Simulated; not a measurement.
# V2, PBE with spin-orbit coupling: a self-consistent calculation at fixed positions

Program: an electronic-structure code (development build), plane waves with its own PAW datasets. The cell is a known structure type with other elements put in, at an estimated volume. It was generated, and needn't be a real material.

## Input

Lengths are in Å, energies in eV and positions fractional. Keys for the starting density, mixing and convergence are left out.

```yaml
crystal:
  lattice:
    - [1.501744, 2.601094, 0.0]
    - [-1.501744, 2.601094, 0.0]
    - [0.0, 0.0, 4.879178]
  atoms:
    - { symbol: V, position: [0.33333, 0.33334, 0.25] }
    - { symbol: V, position: [0.66666, 0.66667, 0.75] }
kpoints:
  mp_grid: { grid: [7, 7, 4], shift: [0.0, 0.0, 0.0] }
magnetization:
  noncollinear: true
  spin_orbit: true
scf:
  occupations: { method: fermi_dirac }
hamiltonian:
  pseudopotentials: { kind: paw_fr }
  xc: pbe
basis:
  ecutwfc: 420
```

## Result

- Free energy: -5823.2886 eV per cell, -2911.6443 eV per atom (its zero depends on the PAW datasets)
- Energy extrapolated to zero smearing: -5823.1905 eV per cell
- Valence electrons: 26
- k-points at the start of the run: 24
- Spin: spinor wavefunctions, with every site's spin moment under 0.01 μB

Electrons near each atom are the smooth valence density's integral over a sphere (radii in Å: V 1.40). The spheres may overlap, only waves up to 11 Å⁻¹ are summed, and the values aren't ionic charges.

| Atom | Electrons |
|---|---|
| V 1 | 11.80 |
| V 2 | 11.80 |

Long-wave Fourier components of the smooth valence density, as its integral over the cell times exp(-iG·r), in electrons:

| h k l | d, Å | Re | Im |
|---|---|---|---|
| 1 0 0 | 2.601 | -7.39 | 0.00 |
| 1 1 0 | 2.601 | -7.39 | 0.00 |
| 0 1 0 | 2.601 | -7.39 | 0.00 |
| 0 0 2 | 2.440 | -13.9 | 0.00 |
| 1 1 1 | 2.295 | 11.3 | 0.00 |
| 1 1 -1 | 2.295 | -11.3 | 0.00 |
| 0 1 1 | 2.295 | -11.3 | 0.00 |
| 0 1 -1 | 2.295 | 11.3 | 0.00 |
| 1 0 1 | 2.295 | -11.3 | 0.00 |
| 1 0 -1 | 2.295 | 11.3 | 0.00 |
| 0 1 2 | 1.779 | 4.97 | 0.00 |
| 0 1 -2 | 1.779 | 4.97 | 0.00 |
| 1 0 2 | 1.779 | 4.97 | 0.00 |
| 1 0 -2 | 1.779 | 4.97 | 0.00 |

A later search on this cell and these settings reached a state 44 meV per atom lower, so the state above isn't the ground state.
